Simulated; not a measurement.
# La2Mg2O6, a composed functional: a self-consistent calculation at fixed positions

Program: an electronic-structure code (development build), plane waves with its own PAW datasets. The cell is a known structure type with other elements put in, at an estimated volume. It was generated, and needn't be a real material.

## Input

Lengths are in Å, energies in eV and positions fractional. Keys for the starting density, mixing and convergence are left out.

```yaml
crystal:
  lattice:
    - [2.903253, 1.676192, 4.705]
    - [-2.903253, 1.676192, 4.705]
    - [0.0, -3.352385, 4.705]
  atoms:
    - { symbol: La, position: [0.25, 0.25, 0.25] }
    - { symbol: La, position: [0.75, 0.75, 0.75] }
    - { symbol: Mg, position: [0.0, 0.0, 0.0] }
    - { symbol: Mg, position: [0.5, 0.5, 0.5] }
    - { symbol: O, position: [0.30786, 0.19204, 0.75] }
    - { symbol: O, position: [0.75, 0.30786, 0.19204] }
    - { symbol: O, position: [0.19204, 0.75, 0.30786] }
    - { symbol: O, position: [0.69214, 0.80796, 0.25] }
    - { symbol: O, position: [0.25, 0.69214, 0.80796] }
    - { symbol: O, position: [0.80796, 0.25, 0.69214] }
kpoints:
  mp_grid: { grid: [2, 2, 2], shift: [0, 0, 0] }
magnetization:
  spin_polarized: false
scf:
  occupations: { method: fermi_dirac }
hamiltonian:
  pseudopotentials: { kind: paw }
  xc:
    exchange: hjs_pbesol
    correlation: pbesol
    exx: { coeff: 0.29, omega: 0.269 }
basis:
  ecutwfc: 420
```

## Result

The hybrid ran on the mesh above. Its free energy and density were then corrected to a 4×4×4 mesh, by adding the change that a PBEsol run showed between the two meshes.

- Free energy: -19606.7495 eV per cell, -1960.6749 eV per atom (its zero depends on the PAW datasets)
- Valence electrons: 78
- k-points at the start of the run: 4
- Spin: not polarised

Electrons near each atom are the smooth valence density's integral over a sphere (radii in Å: La 1.40, Mg 1.40, O 0.95). The spheres may overlap, only waves up to 11 Å⁻¹ are summed, and the values aren't ionic charges.

| Atom | Electrons |
|---|---|
| La 1 | 7.95 |
| La 2 | 7.95 |
| Mg 3 | 9.78 |
| Mg 4 | 9.78 |
| O 5 | 5.60 |
| O 6 | 5.60 |
| O 7 | 5.60 |
| O 8 | 5.60 |
| O 9 | 5.60 |
| O 10 | 5.60 |

Long-wave Fourier components of the smooth valence density, as its integral over the cell times exp(-iG·r), in electrons:

| h k l | d, Å | Re | Im |
|---|---|---|---|
| 1 1 1 | 4.705 | 0.02 | 0.00 |
| 0 1 1 | 4.095 | 13.3 | 0.00 |
| 1 0 1 | 4.095 | 13.3 | 0.00 |
| 1 1 0 | 4.095 | 13.3 | 0.00 |
| 0 1 -1 | 2.903 | 11.6 | 0.00 |
| 1 0 -1 | 2.903 | 11.6 | 0.00 |
| 1 -1 0 | 2.903 | 11.6 | 0.00 |
| 1 1 2 | 2.889 | 13.8 | 0.00 |
| 1 2 1 | 2.889 | 13.8 | 0.00 |
| 2 1 1 | 2.889 | 13.8 | 0.00 |
| 0 1 2 | 2.471 | -10.7 | 0.00 |
| 1 0 2 | 2.471 | 10.7 | 0.00 |
| 0 2 1 | 2.471 | 10.7 | 0.00 |
| 1 2 0 | 2.471 | -10.7 | 0.00 |

This state isn't known to be the ground state.
